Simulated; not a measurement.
# Te4In2Ag2, r2SCAN: a self-consistent calculation at fixed positions

Program: an electronic-structure code (development build), plane waves with its own PAW datasets. The cell is strained, with displaced atoms. It was generated, and needn't be a real material.

## Input

Lengths are in Å, energies in eV and positions fractional. Keys for the starting density, mixing and convergence are left out.

```yaml
crystal:
  lattice:
    - [-0.01996, 6.622564, -0.122226]
    - [5.984743, -0.01996, -0.095159]
    - [3.075679, 3.421124, -6.380743]
  atoms:
    - { symbol: Te, position: [0.375779, 0.373389, 0.749475] }
    - { symbol: Te, position: [0.636009, 0.120948, 0.23958] }
    - { symbol: Te, position: [0.876513, 0.878593, 0.754408] }
    - { symbol: Te, position: [0.116768, 0.605604, 0.262402] }
    - { symbol: In, position: [0.498511, 0.508205, 0.001167] }
    - { symbol: In, position: [0.263886, 0.751108, 0.487681] }
    - { symbol: Ag, position: [0.994631, 0.997777, 0.991855] }
    - { symbol: Ag, position: [0.745677, 0.249552, 0.489503] }
kpoints:
  mp_grid: { grid: [3, 4, 3], shift: [0.5, 0.5, 0.0] }
magnetization:
  spin_polarized: false
scf:
  occupations: { method: gaussian, width: 0.0152 }
  lower_state_search: "off"
hamiltonian:
  pseudopotentials: { kind: paw }
  xc: r2scan
basis:
  ecutwfc: 500
```

## Result

- Free energy: -54413.1553 eV per cell, -6801.6444 eV per atom (its zero depends on the PAW datasets)
- Energy extrapolated to zero smearing: -54413.1553 eV per cell
- Valence electrons: 128
- k-points at the start of the run: 18
- Spin: not polarised

Electrons near each atom are the smooth valence density's integral over a sphere (radii in Å: Te 1.40, In 1.40, Ag 1.40). The spheres may overlap, only waves up to 11 Å⁻¹ are summed, and the values aren't ionic charges.

| Atom | Electrons |
|---|---|
| Te 1 | 14.22 |
| Te 2 | 14.27 |
| Te 3 | 14.24 |
| Te 4 | 14.25 |
| In 5 | 11.52 |
| In 6 | 11.52 |
| Ag 7 | 18.17 |
| Ag 8 | 18.16 |

Long-wave Fourier components of the smooth valence density, as the integral over the cell of the density times exp(-iG·r), in electrons:

| h k l | d, Å | Re | Im |
|---|---|---|---|
| 0 0 1 | 6.266 | 0.21 | -1.10 |
| 1 0 1 | 5.946 | 7.77 | -3.96 |
| 1 0 0 | 5.764 | 5.80 | 7.60 |
| 0 1 1 | 5.465 | 6.64 | 7.84 |
| 0 1 0 | 5.335 | 5.56 | -6.46 |
| 1 -1 0 | 4.454 | 0.10 | 3.30 |
| 1 1 1 | 4.422 | -0.06 | 1.78 |
| 1 1 2 | 3.698 | 46.3 | -39.6 |
| 1 -1 1 | 3.635 | 48.0 | 46.2 |
| 1 -1 -1 | 3.627 | 44.3 | -45.2 |
| 1 0 2 | 3.595 | 4.58 | 9.17 |
| 1 1 0 | 3.534 | 44.0 | 42.5 |
| 0 1 2 | 3.476 | 4.06 | -4.07 |
| 1 0 -1 | 3.474 | 4.62 | -3.86 |

This state isn't known to be the ground state.
